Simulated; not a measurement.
# TiGa2Te4, a composed functional: a self-consistent calculation at fixed positions

Program: an electronic-structure code (development build), plane waves with its own PAW datasets. The cell is a known structure type with other elements put in, at an estimated volume. It was generated, and needn't be a real material.

## Input

Lengths are in Å, energies in eV and positions fractional. Keys for the starting density, mixing and convergence are left out.

```yaml
crystal:
  lattice:
    - [0.0, 5.964658, 0.0]
    - [5.964658, 0.0, 0.0]
    - [2.982329, 2.982329, -5.780618]
  atoms:
    - { symbol: Ti, position: [0.0, 0.0, 0.0] }
    - { symbol: Ga, position: [0.75, 0.25, 0.5] }
    - { symbol: Ga, position: [0.5, 0.5, 0.0] }
    - { symbol: Te, position: [0.395, 0.405, 0.73] }
    - { symbol: Te, position: [0.595, 0.125, 0.27] }
    - { symbol: Te, position: [0.875, 0.865, 0.73] }
    - { symbol: Te, position: [0.135, 0.605, 0.27] }
kpoints:
  mp_grid: { grid: [2, 2, 2], shift: [0, 0, 0] }
magnetization:
  spin_polarized: false
scf:
  occupations: { method: fermi_dirac }
hamiltonian:
  pseudopotentials: { kind: paw }
  xc: { exchange: pbe, correlation: pbe, exx: { coeff: 0.362 } }
basis:
  ecutwfc: 420
```

## Result

The hybrid ran on the mesh above. Its free energy and density were then corrected to a 4×4×3 mesh, by adding the change that a PBE run showed between the two meshes.

- Free energy: -38009.3356 eV per cell, -5429.9051 eV per atom (its zero depends on the PAW datasets)
- Valence electrons: 102
- k-points at the start of the run: 4
- Spin: not polarised

Electrons near each atom are the smooth valence density's integral over a sphere (radii in Å: Ti 1.40, Ga 1.40, Te 1.40). The spheres may overlap, only waves up to 11 Å⁻¹ are summed, and the values aren't ionic charges.

| Atom | Electrons |
|---|---|
| Ti 1 | 10.77 |
| Ga 2 | 12.23 |
| Ga 3 | 12.29 |
| Te 4 | 14.30 |
| Te 5 | 14.30 |
| Te 6 | 14.30 |
| Te 7 | 14.30 |

Long-wave Fourier components of the smooth valence density, as its integral over the cell times exp(-iG·r), in electrons:

| h k l | d, Å | Re | Im |
|---|---|---|---|
| 0 0 1 | 5.781 | 3.30 | 0.00 |
| 0 1 0 | 5.301 | -4.66 | -9.95 |
| 0 1 1 | 5.301 | -4.66 | 9.95 |
| 1 0 0 | 5.301 | -4.66 | 9.95 |
| 1 0 1 | 5.301 | -4.65 | -9.95 |
| 1 1 1 | 4.218 | 9.38 | 0.00 |
| 1 -1 0 | 4.218 | 9.38 | 0.00 |
| 1 1 0 | 3.407 | 27.2 | 41.1 |
| 1 1 2 | 3.407 | 27.2 | -41.1 |
| 1 -1 1 | 3.407 | 27.2 | 41.1 |
| 1 -1 -1 | 3.407 | 27.2 | -41.1 |
| 0 1 2 | 3.237 | 1.29 | -9.96 |
| 0 1 -1 | 3.237 | 1.29 | 9.96 |
| 1 0 2 | 3.237 | 1.29 | 9.96 |

This state isn't known to be the ground state.
